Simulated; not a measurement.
# Mg2Cu4O6, PBE +U: a self-consistent calculation at fixed positions

Program: an electronic-structure code (development build), plane waves with its own PAW datasets. The cell matches entry 2002199 of the Crystallography Open Database, at 1.005 times its volume per atom.

## Input

Lengths are in Å, energies in eV and positions fractional. Keys for the starting density, mixing and convergence are left out.

```yaml
crystal:
  lattice:
    - [4.00705288, 0.0, 0.0]
    - [0.0, 9.36648611, 0.0]
    - [0.0, 0.0, 3.19562467]
  atoms:
    - { symbol: Mg, position: [0.25, 0.25, 0.369] }
    - { symbol: Mg, position: [0.75, 0.75, 0.631] }
    - { symbol: Cu, position: [0.75, 0.086, 0.82] }
    - { symbol: Cu, position: [0.75, 0.414, 0.82] }
    - { symbol: Cu, position: [0.25, 0.914, 0.18] }
    - { symbol: Cu, position: [0.25, 0.586, 0.18] }
    - { symbol: O, position: [0.75, 0.25, 0.453] }
    - { symbol: O, position: [0.25, 0.75, 0.547] }
    - { symbol: O, position: [0.25, 0.094, 0.869] }
    - { symbol: O, position: [0.25, 0.406, 0.869] }
    - { symbol: O, position: [0.75, 0.906, 0.131] }
    - { symbol: O, position: [0.75, 0.594, 0.131] }
kpoints:
  mp_grid: { grid: [5, 2, 6], shift: [0.0, 0.5, 0.5] }
magnetization:
  spin_polarized: true
scf:
  occupations: { method: fermi_dirac }
hamiltonian:
  pseudopotentials: { kind: paw }
  xc: pbe
  hubbard:
    projectors: all-electron-ortho-atomic
    sites: [{ species: Cu, l: d, u_eff: 6.72 }]
basis:
  ecutwfc: 420
```

## Result

- Free energy: -33747.8552 eV per cell, -2812.3213 eV per atom (its zero depends on the PAW datasets)
- Energy extrapolated to zero smearing: -33747.8431 eV per cell
- Valence electrons: 132
- k-points at the start of the run: 9
- Spin: collinear
- Total spin moment of the cell: about 3.9 μB

Electrons near each atom are the smooth valence density's integral over a sphere (radii in Å: Mg 1.40, Cu 1.40, O 0.95). The spheres may overlap, only waves up to 11 Å⁻¹ are summed, and the values aren't ionic charges. The spin moments are the program's own, from other spheres that don't overlap.

| Atom | Electrons | Spin moment, μB |
|---|---|---|
| Mg 1 | 9.62 | 0.00 |
| Mg 2 | 9.62 | 0.00 |
| Cu 3 | 18.93 | 0.65 |
| Cu 4 | 18.93 | 0.65 |
| Cu 5 | 18.93 | 0.65 |
| Cu 6 | 18.93 | 0.65 |
| O 7 | 5.75 | 0.17 |
| O 8 | 5.75 | 0.17 |
| O 9 | 5.72 | 0.20 |
| O 10 | 5.72 | 0.20 |
| O 11 | 5.72 | 0.20 |
| O 12 | 5.72 | 0.20 |

Long-wave Fourier components of the smooth valence density, as its integral over the cell times exp(-iG·r), in electrons:

| h k l | d, Å | Re | Im |
|---|---|---|---|
| 0 2 0 | 4.683 | 12.1 | 0.00 |
| 1 1 0 | 3.684 | 15.6 | 0.00 |
| 1 -1 0 | 3.684 | -15.6 | 0.00 |
| 0 0 1 | 3.196 | 19.0 | 0.00 |
| 0 1 1 | 3.024 | 21.2 | 0.00 |
| 0 1 -1 | 3.024 | -21.2 | 0.00 |
| 0 2 1 | 2.640 | 32.0 | 0.00 |
| 0 2 -1 | 2.640 | 32.0 | 0.00 |
| 1 0 1 | 2.498 | -43.6 | 0.00 |
| 1 0 -1 | 2.498 | 43.6 | 0.00 |
| 1 3 0 | 2.463 | 42.4 | 0.00 |
| 1 -3 0 | 2.463 | -42.4 | 0.00 |
| 1 1 1 | 2.414 | 7.11 | 0.00 |
| 1 1 -1 | 2.414 | 7.11 | 0.00 |

This state isn't known to be the ground state.
